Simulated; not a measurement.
# Sb2Be6, a composed functional: a self-consistent calculation at fixed positions

Program: an electronic-structure code (development build), plane waves with its own PAW datasets. The cell is a known structure type with other elements put in, at an estimated volume. It was generated, and needn't be a real material.

## Input

Lengths are in Å, energies in eV and positions fractional. Keys for the starting density, mixing and convergence are left out.

```yaml
crystal:
  lattice:
    - [2.566066, 4.444557, 0.0]
    - [-2.566066, 4.444557, 0.0]
    - [0.0, -2.963038, 4.779929]
  atoms:
    - { symbol: Sb, position: [0.182, 0.182, 0.546] }
    - { symbol: Sb, position: [0.818, 0.818, 0.454] }
    - { symbol: Be, position: [0.422, 0.0785, 0.2415] }
    - { symbol: Be, position: [0.741, 0.422, 0.2415] }
    - { symbol: Be, position: [0.0785, 0.741, 0.2415] }
    - { symbol: Be, position: [0.578, 0.9215, 0.7585] }
    - { symbol: Be, position: [0.259, 0.578, 0.7585] }
    - { symbol: Be, position: [0.9215, 0.259, 0.7585] }
kpoints:
  mp_grid: { grid: [4, 4, 4], shift: [0.0, 0.0, 0.0] }
magnetization:
  spin_polarized: false
scf:
  occupations: { method: tetrahedron }
  lower_state_search: "off"
hamiltonian:
  pseudopotentials: { kind: paw }
  xc: { exchange: { rpbe: 0.81, pbe: 0.19 }, correlation: lda }
basis:
  ecutwfc: 420
```

## Result

- Free energy: -13660.0192 eV per cell, -1707.5024 eV per atom (its zero depends on the PAW datasets)
- Valence electrons: 42
- k-points at the start of the run: 14
- Spin: not polarised

Electrons near each atom are the smooth valence density's integral over a sphere (radii in Å: Sb 1.40, Be 1.31). The spheres may overlap, only waves up to 11 Å⁻¹ are summed, and the values aren't ionic charges.

| Atom | Electrons |
|---|---|
| Sb 1 | 14.28 |
| Sb 2 | 14.28 |
| Be 3 | 2.27 |
| Be 4 | 2.27 |
| Be 5 | 2.27 |
| Be 6 | 2.27 |
| Be 7 | 2.27 |
| Be 8 | 2.27 |

Long-wave Fourier components of the smooth valence density, as its integral over the cell times exp(-iG·r), in electrons:

| h k l | d, Å | Re | Im |
|---|---|---|---|
| 0 0 1 | 4.780 | -22.4 | 0.00 |
| 0 1 0 | 4.245 | 9.23 | 0.00 |
| 1 0 0 | 4.245 | 9.23 | 0.00 |
| 1 1 -1 | 4.245 | 9.23 | 0.00 |
| 0 1 -1 | 3.778 | -14.1 | 0.00 |
| 1 0 -1 | 3.778 | -14.1 | 0.00 |
| 1 1 0 | 3.778 | -14.1 | 0.00 |
| 0 1 1 | 2.790 | -2.23 | 0.00 |
| 1 0 1 | 2.790 | -2.23 | 0.00 |
| 1 1 -2 | 2.790 | -2.23 | 0.00 |
| 1 2 -1 | 2.566 | 14.6 | 0.00 |
| 1 -1 0 | 2.566 | 14.6 | 0.00 |
| 2 1 -1 | 2.566 | 14.6 | 0.00 |
| 0 1 -2 | 2.410 | 12.4 | 0.00 |

This state isn't known to be the ground state.
